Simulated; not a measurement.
# VRh2Sn, ωPBEh: a self-consistent calculation at fixed positions

Program: an electronic-structure code (development build), plane waves with its own PAW datasets. The cell is a known structure type with other elements put in, at an estimated volume. It was generated, and needn't be a real material.

## Input

Lengths are in Å, energies in eV and positions fractional. Keys for the starting density, mixing and convergence are left out.

```yaml
crystal:
  lattice:
    - [0.0, 3.038665, 3.038665]
    - [3.038665, 0.0, 3.038665]
    - [3.038665, 3.038665, 0.0]
  atoms:
    - { symbol: V, position: [0.5, 0.5, 0.5], spin: 2.0 }
    - { symbol: Rh, position: [0.25, 0.25, 0.25], spin: 1.0 }
    - { symbol: Rh, position: [0.75, 0.75, 0.75], spin: 1.0 }
    - { symbol: Sn, position: [0.0, 0.0, 0.0] }
kpoints:
  mp_grid: { grid: [3, 3, 3], shift: [0, 0, 0] }
magnetization:
  spin_polarized: true
scf:
  occupations: { method: fermi_dirac, width: 0.1201 }
hamiltonian:
  pseudopotentials: { kind: paw }
  xc: wpbeh
basis:
  ecutwfc: 420
```

## Result

The hybrid ran on the mesh above. Its free energy and density were then corrected to a 5×5×5 mesh, by adding the change that a PBE run showed between the two meshes.

- Free energy: -21744.4290 eV per cell, -5436.1072 eV per atom (its zero depends on the PAW datasets)
- Valence electrons: 61
- k-points at the start of the run: 4
- Spin: collinear
- Total spin moment of the cell: about 2.5 μB

Electrons near each atom are the smooth valence density's integral over a sphere (radii in Å: V 1.40, Rh 1.40, Sn 1.40). The spheres may overlap, only waves up to 11 Å⁻¹ are summed, and the values aren't ionic charges. The spin moments are the program's own, from other spheres that don't overlap.

| Atom | Electrons | Spin moment, μB |
|---|---|---|
| V 1 | 12.38 | 1.84 |
| Rh 2 | 16.67 | 0.30 |
| Rh 3 | 16.67 | 0.30 |
| Sn 4 | 12.74 | -0.01 |

Long-wave Fourier components of the smooth valence density, as the integral over the cell of the density times exp(-iG·r), in electrons:

| h k l | d, Å | Re | Im |
|---|---|---|---|
| 0 0 1 | 3.509 | -0.02 | 0.00 |
| 0 1 0 | 3.509 | -0.02 | 0.00 |
| 1 0 0 | 3.509 | -0.02 | 0.00 |
| 1 1 1 | 3.509 | -0.02 | 0.00 |
| 0 1 1 | 3.039 | -5.11 | 0.00 |
| 1 0 1 | 3.039 | -5.11 | 0.00 |
| 1 1 0 | 3.039 | -5.11 | 0.00 |
| 1 2 1 | 2.149 | 26.7 | 0.00 |
| 2 1 1 | 2.149 | 26.7 | 0.00 |
| 0 1 -1 | 2.149 | 26.7 | 0.00 |
| 1 0 -1 | 2.149 | 26.7 | 0.00 |
| 1 1 2 | 2.149 | 26.7 | 0.00 |
| 1 -1 0 | 2.149 | 26.7 | 0.00 |
| 0 1 2 | 1.832 | -0.51 | 0.00 |

This state isn't known to be the ground state. The atoms' spin moments are those before the correction to the finer mesh.
